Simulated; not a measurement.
# Pb4Tl6Sn2, a composed functional: a self-consistent calculation at fixed positions

Program: an electronic-structure code (development build), plane waves with its own PAW datasets. The cell is a known structure type with other elements put in, then strained and with its atoms displaced. It was generated, and needn't be a real material.

## Input

Lengths are in Å, energies in eV and positions fractional. Keys for the starting density, mixing and convergence are left out.

```yaml
crystal:
  lattice:
    - [7.728328, -0.046262, 0.072234]
    - [3.904275, -6.835316, 0.104861]
    - [2.50215, 0.059537, -7.245514]
  atoms:
    - { symbol: Pb, position: [0.270265, 0.457683, 0.458987] }
    - { symbol: Pb, position: [0.76167, 0.497463, 0.976312] }
    - { symbol: Pb, position: [0.38203, 0.18104, 0.023509] }
    - { symbol: Pb, position: [0.582983, 0.847016, 0.491368] }
    - { symbol: Tl, position: [0.772707, 0.147152, 0.872389] }
    - { symbol: Tl, position: [0.956512, 0.858894, 0.345602] }
    - { symbol: Tl, position: [0.588225, 0.543654, 0.377421] }
    - { symbol: Tl, position: [0.167287, 0.432812, 0.851586] }
    - { symbol: Tl, position: [0.435446, 0.873794, 0.916341] }
    - { symbol: Tl, position: [0.339444, 0.130908, 0.349127] }
    - { symbol: Sn, position: [0.100764, 0.786472, 0.995604] }
    - { symbol: Sn, position: [0.931574, 0.194052, 0.517979] }
kpoints:
  mp_grid: { grid: [3, 3, 3], shift: [0.5, 0.0, 0.0] }
magnetization:
  spin_polarized: false
scf:
  occupations: { method: fermi_dirac, width: 0.1209 }
  lower_state_search: "off"
hamiltonian:
  pseudopotentials: { kind: paw }
  xc: { exchange: pbe, correlation: lda }
basis:
  ecutwfc: 420
```

## Result

- Free energy: -129403.9614 eV per cell, -10783.6634 eV per atom (its zero depends on the PAW datasets)
- Energy extrapolated to zero smearing: -129403.7938 eV per cell
- Valence electrons: 162
- k-points at the start of the run: 14
- Spin: not polarised

Electrons near each atom are the smooth valence density's integral over a sphere (radii in Å: Pb 1.40, Tl 1.40, Sn 1.40). The spheres may overlap, only waves up to 11 Å⁻¹ are summed, and the values aren't ionic charges.

| Atom | Electrons |
|---|---|
| Pb 1 | 12.25 |
| Pb 2 | 12.15 |
| Pb 3 | 12.70 |
| Pb 4 | 12.34 |
| Tl 5 | 11.48 |
| Tl 6 | 11.47 |
| Tl 7 | 11.49 |
| Tl 8 | 11.65 |
| Tl 9 | 11.56 |
| Tl 10 | 11.89 |
| Sn 11 | 12.35 |
| Sn 12 | 12.30 |

Long-wave Fourier components of the smooth valence density, as its integral over the cell times exp(-iG·r), in electrons:

| h k l | d, Å | Re | Im |
|---|---|---|---|
| 0 0 1 | 7.268 | 3.54 | -5.57 |
| 0 1 0 | 6.811 | 3.61 | -6.04 |
| 1 1 0 | 6.502 | -8.62 | 0.21 |
| 1 0 0 | 6.406 | -6.67 | -7.71 |
| 1 0 1 | 5.683 | -2.44 | 1.55 |
| 1 1 1 | 5.674 | 0.95 | 4.26 |
| 0 1 -1 | 5.021 | -6.39 | 4.33 |
| 0 1 1 | 4.920 | 7.60 | -1.61 |
| 1 1 -1 | 4.299 | -4.27 | 1.50 |
| 1 0 -1 | 4.239 | 6.28 | -10.3 |
| 1 2 0 | 3.891 | -1.46 | 8.10 |
| 1 -1 0 | 3.829 | 2.78 | 2.76 |
| 2 1 1 | 3.792 | 0.46 | 3.77 |
| 1 -1 1 | 3.677 | -48.7 | -54.9 |

This state isn't known to be the ground state.
